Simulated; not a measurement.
# F6FeNb, a composed functional: a self-consistent calculation at fixed positions

Program: an electronic-structure code (development build), plane waves with its own PAW datasets. The cell is strained, with displaced atoms. It was generated, and needn't be a real material.

## Input

Lengths are in Å, energies in eV and positions fractional. Keys for the starting density, mixing and convergence are left out.

```yaml
crystal:
  lattice:
    - [2.725061, 4.708146, -0.002348]
    - [-2.723717, 4.707371, 0.009085]
    - [-0.010442, -3.135106, 4.755941]
  atoms:
    - { symbol: F, position: [0.349172, 0.1693, 0.264917] }
    - { symbol: F, position: [0.722598, 0.350407, 0.252416] }
    - { symbol: F, position: [0.170435, 0.742486, 0.265874] }
    - { symbol: F, position: [0.641555, 0.830069, 0.735061] }
    - { symbol: F, position: [0.276004, 0.634458, 0.732678] }
    - { symbol: F, position: [0.830915, 0.25223, 0.734049] }
    - { symbol: Fe, position: [0.002263, 0.002772, 0.00693] }
    - { symbol: Nb, position: [0.49472, 0.492309, 0.490831] }
kpoints:
  mp_grid: { grid: [3, 3, 2], shift: [0, 0, 0] }
magnetization:
  spin_polarized: false
scf:
  occupations: { method: gaussian, width: 0.019 }
hamiltonian:
  pseudopotentials: { kind: paw }
  xc: { preset: r2scan0, exx: 0.088 }
basis:
  ecutwfc: 500
```

## Result

The hybrid ran on the mesh above. Its free energy and density were then corrected to a 4×4×4 mesh, by adding the change that an r2SCAN run showed between the two meshes.

- Free energy: -13909.0259 eV per cell, -1738.6282 eV per atom (its zero depends on the PAW datasets)
- Valence electrons: 71
- k-points at the start of the run: 10
- Spin: not polarised

Electrons near each atom are the smooth valence density's integral over a sphere (radii in Å: F 0.96, Fe 1.40, Nb 1.40). The spheres may overlap, only waves up to 11 Å⁻¹ are summed, and the values aren't ionic charges.

| Atom | Electrons |
|---|---|
| F 1 | 6.80 |
| F 2 | 6.79 |
| F 3 | 6.79 |
| F 4 | 6.76 |
| F 5 | 6.79 |
| F 6 | 6.77 |
| Fe 7 | 15.18 |
| Nb 8 | 12.14 |

Long-wave Fourier components of the smooth valence density, as its integral over the cell times exp(-iG·r), in electrons:

| h k l | d, Å | Re | Im |
|---|---|---|---|
| 0 0 1 | 4.758 | 0.96 | -1.11 |
| 0 1 0 | 4.483 | 2.16 | -1.03 |
| 1 0 0 | 4.475 | 0.67 | -0.71 |
| 1 1 -1 | 4.469 | 1.63 | -0.12 |
| 1 0 -1 | 3.940 | 29.6 | 0.95 |
| 1 1 0 | 3.932 | 30.0 | 0.56 |
| 0 1 -1 | 3.926 | 28.9 | 0.07 |
| 0 1 1 | 2.852 | 10.3 | -0.59 |
| 1 1 -2 | 2.842 | 10.1 | 1.06 |
| 1 0 1 | 2.842 | 10.1 | 0.28 |
| 1 -1 0 | 2.724 | 4.74 | 0.56 |
| 2 1 -1 | 2.720 | 3.14 | -0.22 |
| 1 2 -1 | 2.719 | 3.60 | 0.06 |
| 1 0 -2 | 2.446 | 5.64 | 1.08 |

This state isn't known to be the ground state.
